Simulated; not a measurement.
# Pb2S4N4C4Se, r2SCAN: a self-consistent calculation at fixed positions

Program: an electronic-structure code (development build), plane waves with its own PAW datasets. The cell is a crystal's, with a point defect. It was generated, and needn't be a real material.

## Input

Lengths are in Å, energies in eV and positions fractional. Keys for the starting density, mixing and convergence are left out.

```yaml
crystal:
  lattice:
    - [4.972944, 3.403693, 0.019333]
    - [4.881407, -3.268954, 0.061551]
    - [0.331693, 0.05837, -8.33297]
  atoms:
    - { symbol: Pb, position: [0.886633, 0.099104, 0.751845] }
    - { symbol: Pb, position: [0.111041, 0.895114, 0.239686] }
    - { symbol: S, position: [0.76547, 0.649936, 0.678141] }
    - { symbol: S, position: [0.35411, 0.220792, 0.83028] }
    - { symbol: S, position: [0.226759, 0.336822, 0.328196] }
    - { symbol: S, position: [0.656441, 0.782391, 0.164419] }
    - { symbol: "N", position: [0.281202, 0.836543, 0.555739] }
    - { symbol: "N", position: [0.16969, 0.702298, 0.956455] }
    - { symbol: "N", position: [0.716733, 0.168337, 0.41861] }
    - { symbol: "N", position: [0.821367, 0.294335, 0.049137] }
    - { symbol: C, position: [0.47347, 0.79525, 0.609645] }
    - { symbol: C, position: [0.242561, 0.511911, 0.902849] }
    - { symbol: C, position: [0.520092, 0.228057, 0.399428] }
    - { symbol: C, position: [0.748081, 0.479005, 0.113641] }
    - { symbol: Se, position: [0.326106, 0.44469, 0.570967] }
kpoints:
  mp_grid: { grid: [3, 4, 2], shift: [0.5, 0.5, 0.0] }
magnetization:
  spin_polarized: false
scf:
  occupations: { method: gaussian, width: 0.0492 }
  lower_state_search: "off"
hamiltonian:
  pseudopotentials: { kind: paw }
  xc: r2scan
total_charge: 2
basis:
  ecutwfc: 500
```

## Result

- Free energy: -35493.0401 eV per cell, -2366.2027 eV per atom (its zero depends on the PAW datasets)
- Energy extrapolated to zero smearing: -35493.0401 eV per cell
- Valence electrons: 102
- k-points at the start of the run: 12
- Spin: not polarised

Electrons near each atom are the smooth valence density's integral over a sphere (radii in Å: Pb 1.40, S 1.32, N 1.02, C 1.06, Se 1.40). The spheres may overlap, only waves up to 11 Å⁻¹ are summed, and the values aren't ionic charges.

| Atom | Electrons |
|---|---|
| Pb 1 | 11.63 |
| Pb 2 | 11.67 |
| S 3 | 5.35 |
| S 4 | 5.46 |
| S 5 | 5.42 |
| S 6 | 5.42 |
| N 7 | 5.28 |
| N 8 | 5.36 |
| N 9 | 5.43 |
| N 10 | 5.35 |
| C 11 | 4.56 |
| C 12 | 4.88 |
| C 13 | 5.07 |
| C 14 | 4.79 |
| Se 15 | 15.08 |

Long-wave Fourier components of the smooth valence density, as its integral over the cell times exp(-iG·r), in electrons:

| h k l | d, Å | Re | Im |
|---|---|---|---|
| 0 0 1 | 8.335 | -11.5 | 5.57 |
| 1 0 0 | 5.593 | 2.24 | -11.6 |
| 0 1 0 | 5.455 | -1.77 | -4.76 |
| 1 1 0 | 4.923 | 20.0 | 13.8 |
| 1 0 1 | 4.707 | 13.5 | 7.88 |
| 1 0 -1 | 4.584 | 12.8 | 13.6 |
| 0 1 1 | 4.578 | 8.40 | -0.62 |
| 0 1 -1 | 4.550 | -2.92 | 9.92 |
| 1 1 1 | 4.298 | -6.13 | -11.0 |
| 1 1 -1 | 4.182 | 5.40 | -10.4 |
| 0 0 2 | 4.167 | -4.39 | -10.4 |
| 1 0 2 | 3.389 | -11.0 | -4.62 |
| 1 -1 0 | 3.335 | 4.45 | 7.07 |
| 0 1 2 | 3.322 | -6.95 | 5.76 |

This state isn't known to be the ground state.
